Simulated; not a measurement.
# Ge4Ca2Be4, PBEsol: a self-consistent calculation at fixed positions

Program: an electronic-structure code (development build), plane waves with its own PAW datasets. The cell is strained, with displaced atoms. It was generated, and needn't be a real material.

## Input

Lengths are in Å, energies in eV and positions fractional. Keys for the starting density, mixing and convergence are left out.

```yaml
crystal:
  lattice:
    - [3.968203, 0.010154, 0.025489]
    - [0.010154, 3.972454, -0.015814]
    - [0.062899, -0.039023, 9.627792]
  atoms:
    - { symbol: Ge, position: [0.243081, 0.252867, 0.373301] }
    - { symbol: Ge, position: [0.75066, 0.75143, 0.632738] }
    - { symbol: Ca, position: [0.283091, 0.25572, 0.753007] }
    - { symbol: Ca, position: [0.745035, 0.773496, 0.251209] }
    - { symbol: Be, position: [0.214439, 0.255952, 0.105185] }
    - { symbol: Be, position: [0.75158, 0.733843, 0.886657] }
    - { symbol: Ge, position: [0.744624, 0.253747, 0.006722] }
    - { symbol: Ge, position: [0.24736, 0.735653, 0.004132] }
    - { symbol: Be, position: [0.758037, 0.252318, 0.496263] }
    - { symbol: Be, position: [0.262502, 0.753174, 0.497234] }
kpoints:
  mp_grid: { grid: [5, 5, 2], shift: [0.0, 0.5, 0.0] }
magnetization:
  spin_polarized: false
scf:
  occupations: { method: fermi_dirac }
  lower_state_search: "off"
hamiltonian:
  pseudopotentials: { kind: paw }
  xc: pbesol
basis:
  ecutwfc: 420
```

## Result

- Free energy: -20965.1313 eV per cell, -2096.5131 eV per atom (its zero depends on the PAW datasets)
- Energy extrapolated to zero smearing: -20965.0924 eV per cell
- Valence electrons: 84
- k-points at the start of the run: 26
- Spin: not polarised

Electrons near each atom are the smooth valence density's integral over a sphere (radii in Å: Ge 1.40, Ca 1.40, Be 1.31). The spheres may overlap, only waves up to 11 Å⁻¹ are summed, and the values aren't ionic charges.

| Atom | Electrons |
|---|---|
| Ge 1 | 13.21 |
| Ge 2 | 13.16 |
| Ca 3 | 8.59 |
| Ca 4 | 8.60 |
| Be 5 | 2.38 |
| Be 6 | 2.18 |
| Ge 7 | 13.29 |
| Ge 8 | 13.28 |
| Be 9 | 1.96 |
| Be 10 | 1.95 |

Long-wave Fourier components of the smooth valence density, as its integral over the cell times exp(-iG·r), in electrons:

| h k l | d, Å | Re | Im |
|---|---|---|---|
| 0 0 1 | 9.627 | 7.68 | -0.57 |
| 0 0 2 | 4.814 | 9.92 | -1.03 |
| 0 1 0 | 3.972 | -0.73 | -0.14 |
| 1 0 0 | 3.968 | -1.09 | 0.16 |
| 1 0 1 | 3.685 | -4.13 | -1.50 |
| 0 1 -1 | 3.683 | 2.78 | 1.06 |
| 0 1 1 | 3.662 | -5.33 | -0.95 |
| 1 0 -1 | 3.652 | 3.41 | 1.67 |
| 0 0 3 | 3.209 | 33.2 | -3.07 |
| 1 0 2 | 3.081 | 20.1 | -0.76 |
| 0 1 -2 | 3.076 | -20.0 | -0.54 |
| 0 1 2 | 3.052 | 16.4 | -1.02 |
| 1 0 -2 | 3.042 | -17.5 | -1.17 |
| 1 1 0 | 2.815 | -10.4 | 2.63 |

This state isn't known to be the ground state.
